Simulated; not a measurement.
# SnCsCl3, HSE06 with spin-orbit coupling: a self-consistent calculation at fixed positions

Program: an electronic-structure code (development build), plane waves with its own PAW datasets. The cell matches entry 1541963 of the Crystallography Open Database, at 0.978 times its volume per atom.

## Input

Lengths are in Å, energies in eV and positions fractional. Keys for the starting density, mixing and convergence are left out.

```yaml
crystal:
  lattice:
    - [5.464038, 0.0, 0.0]
    - [0.0, 5.464038, 0.0]
    - [0.0, 0.0, 5.464038]
  atoms:
    - { symbol: Sn, position: [0.5, 0.5, 0.5] }
    - { symbol: Cs, position: [0.0, 0.0, 0.0] }
    - { symbol: Cl, position: [0.5, 0.5, 0.0] }
    - { symbol: Cl, position: [0.0, 0.5, 0.5] }
    - { symbol: Cl, position: [0.5, 0.0, 0.5] }
kpoints:
  mp_grid: { grid: [2, 2, 2], shift: [0, 0, 0] }
magnetization:
  noncollinear: true
  spin_orbit: true
scf:
  occupations: { method: gaussian, width: 0.0542 }
hamiltonian:
  pseudopotentials: { kind: paw_fr }
  xc: hse06
basis:
  ecutwfc: 420
```

## Result

The hybrid ran on the mesh above. Its free energy and density were then corrected to a 4×4×4 mesh, by adding the change that a PBE run showed between the two meshes.

- Free energy: -14947.7859 eV per cell, -2989.5572 eV per atom (its zero depends on the PAW datasets)
- Valence electrons: 44
- k-points at the start of the run: 4
- Spin: spinor wavefunctions, with every site's spin moment under 0.01 μB

Electrons near each atom are the smooth valence density's integral over a sphere (radii in Å: Sn 1.40, Cs 1.40, Cl 1.28). The spheres may overlap, only waves up to 11 Å⁻¹ are summed, and the values aren't ionic charges.

| Atom | Electrons |
|---|---|
| Sn 1 | 12.01 |
| Cs 2 | 6.67 |
| Cl 3 | 6.25 |
| Cl 4 | 6.25 |
| Cl 5 | 6.25 |

Long-wave Fourier components of the smooth valence density, as its integral over the cell times exp(-iG·r), in electrons:

| h k l | d, Å | Re | Im |
|---|---|---|---|
| 0 0 1 | 5.464 | -11.0 | 0.00 |
| 0 1 0 | 5.464 | -11.0 | 0.00 |
| 1 0 0 | 5.464 | -11.0 | 0.00 |
| 0 1 1 | 3.864 | 9.39 | 0.00 |
| 0 1 -1 | 3.864 | 9.39 | 0.00 |
| 1 0 1 | 3.864 | 9.39 | 0.00 |
| 1 0 -1 | 3.864 | 9.39 | 0.00 |
| 1 1 0 | 3.864 | 9.39 | 0.00 |
| 1 -1 0 | 3.864 | 9.39 | 0.00 |
| 1 1 1 | 3.155 | 6.24 | 0.00 |
| 1 1 -1 | 3.155 | 6.24 | 0.00 |
| 1 -1 1 | 3.155 | 6.24 | 0.00 |
| 1 -1 -1 | 3.155 | 6.24 | 0.00 |
| 0 0 2 | 2.732 | 19.1 | 0.00 |

This state isn't known to be the ground state.
